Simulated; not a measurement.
# YRu2Si2H4Se2, r2SCAN: a self-consistent calculation at fixed positions

Program: an electronic-structure code (development build), plane waves with its own PAW datasets. The cell is a stack of two films. It was generated, and needn't be a real material.

## Input

Lengths are in Å, energies in eV and positions fractional. Keys for the starting density, mixing and convergence are left out.

```yaml
crystal:
  lattice:
    - [4.130195, -0.02802, -0.013457]
    - [2.035513, 4.23563, -0.047627]
    - [-0.033588, -0.096683, 10.06968]
  atoms:
    - { symbol: "Y", position: [0.608577, 0.439414, 0.208681], spin: 0.0 }
    - { symbol: Ru, position: [0.909257, 0.823892, 0.105272], spin: -2.0 }
    - { symbol: Ru, position: [0.320869, 0.993563, 0.309976], spin: 2.0 }
    - { symbol: Si, position: [0.905712, 0.810918, 0.362177], spin: 0.0 }
    - { symbol: Si, position: [0.305949, 0.045557, 0.045574], spin: 0.0 }
    - { symbol: H, position: [0.949961, 0.046486, 0.541059], spin: 0.0 }
    - { symbol: H, position: [0.262822, 0.385043, 0.815729], spin: 0.0 }
    - { symbol: H, position: [0.622959, 0.696862, 0.665608], spin: 0.0 }
    - { symbol: H, position: [0.979976, 0.029108, 0.963055], spin: 0.0 }
    - { symbol: Se, position: [0.631572, 0.695909, 0.458478], spin: 0.0 }
    - { symbol: Se, position: [0.965692, 0.024319, 0.740497], spin: 0.0 }
kpoints:
  mp_grid: { grid: [5, 4, 2], shift: [0.5, 0.5, 0.0] }
magnetization:
  spin_polarized: true
scf:
  occupations: { method: fermi_dirac, width: 0.0168 }
hamiltonian:
  pseudopotentials: { kind: paw }
  xc: r2scan
basis:
  ecutwfc: 500
```

## Result

- Free energy: -27929.3253 eV per cell, -2539.0296 eV per atom (its zero depends on the PAW datasets)
- Energy extrapolated to zero smearing: -27929.3236 eV per cell
- Valence electrons: 87
- k-points at the start of the run: 20
- Spin: collinear
- Total spin moment of the cell: about 0.1 μB

Electrons near each atom are the smooth valence density's integral over a sphere (radii in Å: Y 1.40, Ru 1.40, Si 1.40, H 0.66, Se 1.40). The spheres may overlap, only waves up to 11 Å⁻¹ are summed, and the values aren't ionic charges. The spin moments are the program's own, from other spheres that don't overlap.

| Atom | Electrons | Spin moment, μB |
|---|---|---|
| Y 1 | 9.20 | -0.01 |
| Ru 2 | 15.43 | -0.01 |
| Ru 3 | 15.98 | -0.08 |
| Si 4 | 5.35 | 0.00 |
| Si 5 | 3.59 | -0.01 |
| H 6 | 0.52 | 0.00 |
| H 7 | 0.42 | 0.33 |
| H 8 | 0.44 | 0.06 |
| H 9 | 0.69 | 0.00 |
| Se 10 | 16.16 | 0.00 |
| Se 11 | 14.63 | -0.02 |

Long-wave Fourier components of the smooth valence density, as its integral over the cell times exp(-iG·r), in electrons:

| h k l | d, Å | Re | Im |
|---|---|---|---|
| 0 0 1 | 10.068 | -5.70 | -23.4 |
| 0 0 2 | 5.034 | -13.1 | -1.64 |
| 0 1 0 | 4.249 | 23.1 | 20.4 |
| 0 1 -1 | 3.942 | -8.03 | -9.70 |
| 0 1 1 | 3.888 | 13.2 | -2.05 |
| 1 0 0 | 3.735 | 4.90 | 11.2 |
| 1 1 0 | 3.694 | 6.30 | -10.9 |
| 1 0 1 | 3.504 | 12.2 | 14.2 |
| 1 0 -1 | 3.499 | 15.4 | -17.8 |
| 1 1 -1 | 3.485 | 13.3 | 7.83 |
| 1 1 1 | 3.452 | -0.91 | 32.6 |
| 0 0 3 | 3.356 | -2.85 | -21.6 |
| 0 1 -2 | 3.278 | -15.1 | 12.5 |
| 0 1 2 | 3.216 | -12.4 | 15.3 |

This state isn't known to be the ground state.
